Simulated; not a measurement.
# Tb2O8V2, a composed functional: a self-consistent calculation at fixed positions

Program: an electronic-structure code (development build), plane waves with its own PAW datasets. The cell matches entry 1526059 of the Crystallography Open Database, at 1.001 times its volume per atom.

## Input

Lengths are in Å, energies in eV and positions fractional. Keys for the starting density, mixing and convergence are left out.

```yaml
crystal:
  lattice:
    - [-3.5901297, 3.5901297, 3.1657989]
    - [3.5901297, -3.5901297, 3.1657989]
    - [3.5901297, 3.5901297, -3.1657989]
  atoms:
    - { symbol: Tb, position: [0.0, 0.0, 0.0] }
    - { symbol: Tb, position: [0.75, 0.25, 0.5] }
    - { symbol: O, position: [0.511, 0.326, 0.185] }
    - { symbol: O, position: [0.076, 0.391, 0.315] }
    - { symbol: O, position: [0.141, 0.326, 0.815] }
    - { symbol: O, position: [0.076, 0.761, 0.685] }
    - { symbol: O, position: [0.239, 0.924, 0.315] }
    - { symbol: O, position: [0.674, 0.489, 0.815] }
    - { symbol: O, position: [0.609, 0.924, 0.685] }
    - { symbol: O, position: [0.674, 0.859, 0.185] }
    - { symbol: V, position: [0.5, 0.5, 0.0] }
    - { symbol: V, position: [0.25, 0.75, 0.5] }
kpoints:
  mp_grid: { grid: [4, 4, 4], shift: [0.0, 0.0, 0.0] }
magnetization:
  spin_polarized: false
scf:
  occupations: { method: fermi_dirac }
hamiltonian:
  pseudopotentials: { kind: paw }
  xc: { exchange: r2scan, correlation: pbe }
total_charge: 2
basis:
  ecutwfc: 500
```

## Result

- Free energy: -30313.2843 eV per cell, -2526.1070 eV per atom (its zero depends on the PAW datasets)
- Energy extrapolated to zero smearing: -30313.0972 eV per cell
- Valence electrons: 110
- k-points at the start of the run: 36 (the crystal's symmetry wasn't imposed)
- Spin: not polarised

Electrons near each atom are the smooth valence density's integral over a sphere (radii in Å: Tb 1.40, O 0.95, V 1.40). The spheres may overlap, only waves up to 11 Å⁻¹ are summed, and the values aren't ionic charges.

| Atom | Electrons |
|---|---|
| Tb 1 | 16.53 |
| Tb 2 | 16.53 |
| O 3 | 5.68 |
| O 4 | 5.68 |
| O 5 | 5.68 |
| O 6 | 5.68 |
| O 7 | 5.68 |
| O 8 | 5.68 |
| O 9 | 5.68 |
| O 10 | 5.68 |
| V 11 | 14.45 |
| V 12 | 14.45 |

Long-wave Fourier components of the smooth valence density, as its integral over the cell times exp(-iG·r), in electrons:

| h k l | d, Å | Re | Im |
|---|---|---|---|
| 0 1 0 | 4.749 | 3.36 | -3.36 |
| 0 1 -1 | 4.749 | 3.36 | 3.36 |
| 1 0 0 | 4.749 | 3.36 | 3.36 |
| 1 0 -1 | 4.749 | 3.36 | -3.36 |
| 1 -1 1 | 3.590 | 50.0 | 0.00 |
| 1 -1 -1 | 3.590 | 50.0 | 0.00 |
| 0 1 1 | 2.864 | -3.99 | -3.99 |
| 0 1 -2 | 2.864 | -3.97 | 3.97 |
| 1 0 1 | 2.864 | -3.99 | 3.99 |
| 1 0 -2 | 2.864 | -3.97 | -3.97 |
| 1 -2 0 | 2.864 | -4.01 | 4.01 |
| 1 -2 1 | 2.864 | -3.99 | -3.99 |
| 2 -1 0 | 2.864 | -4.01 | 4.01 |
| 2 -1 -1 | 2.864 | -3.99 | -3.99 |

This state isn't known to be the ground state.
